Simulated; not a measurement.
# Ru4Fe12, PBE: a self-consistent calculation at fixed positions

Program: an electronic-structure code (development build), plane waves with its own PAW datasets. The cell is a known structure type with other elements put in, at an estimated volume. It was generated, and needn't be a real material.

## Input

Lengths are in Å, energies in eV and positions fractional. Keys for the starting density, mixing and convergence are left out.

```yaml
crystal:
  lattice:
    - [5.747336, 0.0, 0.0]
    - [0.0, 5.747336, 0.0]
    - [0.0, 0.0, 5.954485]
  atoms:
    - { symbol: Ru, position: [0.34101, 0.34101, 0.0] }
    - { symbol: Ru, position: [0.15899, 0.84101, 0.5] }
    - { symbol: Ru, position: [0.65899, 0.65899, 0.0] }
    - { symbol: Ru, position: [0.84101, 0.15899, 0.5] }
    - { symbol: Fe, position: [0.0, 0.5, 0.0] }
    - { symbol: Fe, position: [0.0, 0.5, 0.5] }
    - { symbol: Fe, position: [0.5, 0.0, 0.5] }
    - { symbol: Fe, position: [0.5, 0.0, 0.0] }
    - { symbol: Fe, position: [0.15468, 0.15468, 0.26404] }
    - { symbol: Fe, position: [0.34532, 0.65468, 0.76404] }
    - { symbol: Fe, position: [0.84532, 0.84532, 0.26404] }
    - { symbol: Fe, position: [0.65468, 0.34532, 0.76404] }
    - { symbol: Fe, position: [0.65468, 0.34532, 0.23596] }
    - { symbol: Fe, position: [0.84532, 0.84532, 0.73596] }
    - { symbol: Fe, position: [0.34532, 0.65468, 0.23596] }
    - { symbol: Fe, position: [0.15468, 0.15468, 0.73596] }
kpoints:
  mp_grid: { grid: [3, 3, 3], shift: [0.5, 0.5, 0.0] }
magnetization:
  spin_polarized: false
scf:
  occupations: { method: fermi_dirac, width: 0.0483 }
  lower_state_search: "off"
hamiltonian:
  pseudopotentials: { kind: paw }
  xc: pbe
basis:
  ecutwfc: 420
```

## Result

- Free energy: -77259.3970 eV per cell, -4828.7123 eV per atom (its zero depends on the PAW datasets)
- Energy extrapolated to zero smearing: -77259.2506 eV per cell
- Valence electrons: 256
- k-points at the start of the run: 6
- Spin: not polarised

Electrons near each atom are the smooth valence density's integral over a sphere (radii in Å: Ru 1.40, Fe 1.40). The spheres may overlap, only waves up to 11 Å⁻¹ are summed, and the values aren't ionic charges.

| Atom | Electrons |
|---|---|
| Ru 1 | 16.54 |
| Ru 2 | 16.54 |
| Ru 3 | 16.54 |
| Ru 4 | 16.54 |
| Fe 5 | 16.43 |
| Fe 6 | 16.43 |
| Fe 7 | 16.43 |
| Fe 8 | 16.43 |
| Fe 9 | 16.43 |
| Fe 10 | 16.43 |
| Fe 11 | 16.43 |
| Fe 12 | 16.43 |
| Fe 13 | 16.43 |
| Fe 14 | 16.43 |
| Fe 15 | 16.43 |
| Fe 16 | 16.43 |

Long-wave Fourier components of the smooth valence density, as its integral over the cell times exp(-iG·r), in electrons:

| h k l | d, Å | Re | Im |
|---|---|---|---|
| 0 1 1 | 4.135 | -31.3 | 0.00 |
| 0 1 -1 | 4.135 | -31.3 | 0.00 |
| 1 0 1 | 4.135 | -31.3 | 0.00 |
| 1 0 -1 | 4.135 | -31.3 | 0.00 |
| 1 1 0 | 4.064 | -5.14 | 0.00 |
| 1 -1 0 | 4.064 | -5.14 | 0.00 |
| 1 1 1 | 3.357 | -23.9 | 0.00 |
| 1 1 -1 | 3.357 | -23.9 | 0.00 |
| 1 -1 1 | 3.357 | 23.9 | 0.00 |
| 1 -1 -1 | 3.357 | 23.9 | 0.00 |
| 0 0 2 | 2.977 | -5.82 | 0.00 |
| 0 2 0 | 2.874 | -3.19 | 0.00 |
| 2 0 0 | 2.874 | -3.19 | 0.00 |
| 1 2 0 | 2.570 | -38.5 | 0.00 |

This state isn't known to be the ground state.
